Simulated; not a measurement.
# SeY, r2SCAN: a self-consistent calculation at fixed positions

Program: an electronic-structure code (development build), plane waves with its own PAW datasets. The cell matches entry 1538958 of the Crystallography Open Database, at 1.020 times its volume per atom.

## Input

Lengths are in Å, energies in eV and positions fractional. Keys for the starting density, mixing and convergence are left out.

```yaml
crystal:
  lattice:
    - [0.0, 2.87030551, 2.87030551]
    - [2.87030551, 0.0, 2.87030551]
    - [2.87030551, 2.87030551, 0.0]
  atoms:
    - { symbol: Se, position: [0.0, 0.0, 0.0] }
    - { symbol: "Y", position: [0.5, 0.5, 0.5] }
kpoints:
  mp_grid: { grid: [5, 5, 5], shift: [0.0, 0.0, 0.0] }
magnetization:
  spin_polarized: false
scf:
  occupations: { method: fermi_dirac }
  lower_state_search: "off"
hamiltonian:
  pseudopotentials: { kind: paw }
  xc: r2scan
basis:
  ecutwfc: 500
```

## Result

- Free energy: -9341.9186 eV per cell, -4670.9593 eV per atom (its zero depends on the PAW datasets)
- Energy extrapolated to zero smearing: -9341.8998 eV per cell
- Valence electrons: 27
- k-points at the start of the run: 10
- Spin: not polarised

Electrons near each atom are the smooth valence density's integral over a sphere (radii in Å: Se 1.40, Y 1.40). The spheres may overlap, only waves up to 11 Å⁻¹ are summed, and the values aren't ionic charges.

| Atom | Electrons |
|---|---|
| Se 1 | 15.30 |
| Y 2 | 8.87 |

Long-wave Fourier components of the smooth valence density, as its integral over the cell times exp(-iG·r), in electrons:

| h k l | d, Å | Re | Im |
|---|---|---|---|
| 0 0 1 | 3.314 | 5.81 | 0.00 |
| 0 1 0 | 3.314 | 5.81 | 0.00 |
| 1 0 0 | 3.314 | 5.81 | 0.00 |
| 1 1 1 | 3.314 | 5.81 | 0.00 |
| 0 1 1 | 2.870 | 15.6 | 0.00 |
| 1 0 1 | 2.870 | 15.6 | 0.00 |
| 1 1 0 | 2.870 | 15.6 | 0.00 |
| 0 1 -1 | 2.030 | 10.8 | 0.00 |
| 1 0 -1 | 2.030 | 10.8 | 0.00 |
| 1 1 2 | 2.030 | 10.8 | 0.00 |
| 1 2 1 | 2.030 | 10.8 | 0.00 |
| 1 -1 0 | 2.030 | 10.8 | 0.00 |
| 2 1 1 | 2.030 | 10.8 | 0.00 |
| 0 1 2 | 1.731 | 4.58 | 0.00 |

This state isn't known to be the ground state.
